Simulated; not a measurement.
# ITmO4Bi2, PBE +U: a self-consistent calculation at fixed positions

Program: an electronic-structure code (development build), plane waves with its own PAW datasets. The cell is strained, with displaced atoms. It was generated, and needn't be a real material.

## Input

Lengths are in Å, energies in eV and positions fractional. Keys for the starting density, mixing and convergence are left out.

```yaml
crystal:
  lattice:
    - [3.921477, -0.031257, -0.007226]
    - [-0.031257, 3.901856, -0.082077]
    - [-0.017779, -0.201936, 9.514083]
  atoms:
    - { symbol: I, position: [0.997182, 0.049466, 0.52022] }
    - { symbol: Tm, position: [0.041898, 0.021515, 0.012596], spin: 2.0 }
    - { symbol: O, position: [0.471371, 0.021782, 0.866565] }
    - { symbol: O, position: [0.989809, 0.475272, 0.87159] }
    - { symbol: O, position: [0.51394, 0.991403, 0.158966] }
    - { symbol: O, position: [0.982694, 0.524071, 0.141607] }
    - { symbol: Bi, position: [0.567776, 0.496784, 0.738793] }
    - { symbol: Bi, position: [0.494024, 0.497821, 0.245348] }
kpoints:
  mp_grid: { grid: [5, 5, 2], shift: [0.0, 0.5, 0.5] }
magnetization:
  spin_polarized: true
scf:
  occupations: { method: gaussian, width: 0.0234 }
hamiltonian:
  pseudopotentials: { kind: paw }
  xc: pbe
  hubbard:
    projectors: all-electron-ortho-atomic
    sites: [{ species: Tm, l: f, u: 3.6, j: 0.85 }]
    double_counting: amf
basis:
  ecutwfc: 420
```

## Result

- Free energy: -47492.7443 eV per cell, -5936.5930 eV per atom (its zero depends on the PAW datasets)
- Energy extrapolated to zero smearing: -47492.7443 eV per cell
- Valence electrons: 94
- k-points at the start of the run: 25
- Spin: collinear, with every site's spin moment under 0.01 μB

Electrons near each atom are the smooth valence density's integral over a sphere (radii in Å: I 1.40, Tm 1.40, O 0.95, Bi 1.40). The spheres may overlap, only waves up to 11 Å⁻¹ are summed, and the values aren't ionic charges.

| Atom | Electrons |
|---|---|
| I 1 | 15.14 |
| Tm 2 | 20.84 |
| O 3 | 5.66 |
| O 4 | 5.69 |
| O 5 | 5.77 |
| O 6 | 5.74 |
| Bi 7 | 12.74 |
| Bi 8 | 12.91 |

Eigenvalues of the Hubbard occupation matrices (spin up; spin down):

- Tm 2 4f: 0.03 1.00 1.00 1.00 1.00 1.00 1.00; 0.03 1.00 1.00 1.00 1.00 1.00 1.00

Long-wave Fourier components of the smooth valence density, as its integral over the cell times exp(-iG·r), in electrons:

| h k l | d, Å | Re | Im |
|---|---|---|---|
| 0 0 1 | 9.508 | 20.1 | -0.55 |
| 0 0 2 | 4.754 | 5.73 | -7.94 |
| 1 0 0 | 3.921 | 10.8 | -0.33 |
| 0 1 0 | 3.899 | 9.74 | -6.92 |
| 0 1 -1 | 3.662 | 3.70 | 1.06 |
| 1 0 -1 | 3.630 | 9.29 | -6.01 |
| 1 0 1 | 3.619 | 2.71 | -3.47 |
| 0 1 1 | 3.555 | 8.10 | 0.68 |
| 0 0 3 | 3.169 | -9.22 | 3.43 |
| 0 1 -2 | 3.079 | 38.7 | -1.93 |
| 1 0 -2 | 3.031 | 40.0 | -3.17 |
| 1 0 2 | 3.019 | 42.3 | -10.6 |
| 0 1 2 | 2.954 | 39.5 | -7.98 |
| 1 -1 0 | 2.787 | 20.6 | -3.23 |

This state isn't known to be the ground state. An open f shell has many self-consistent states, and a run often ends in a higher one.
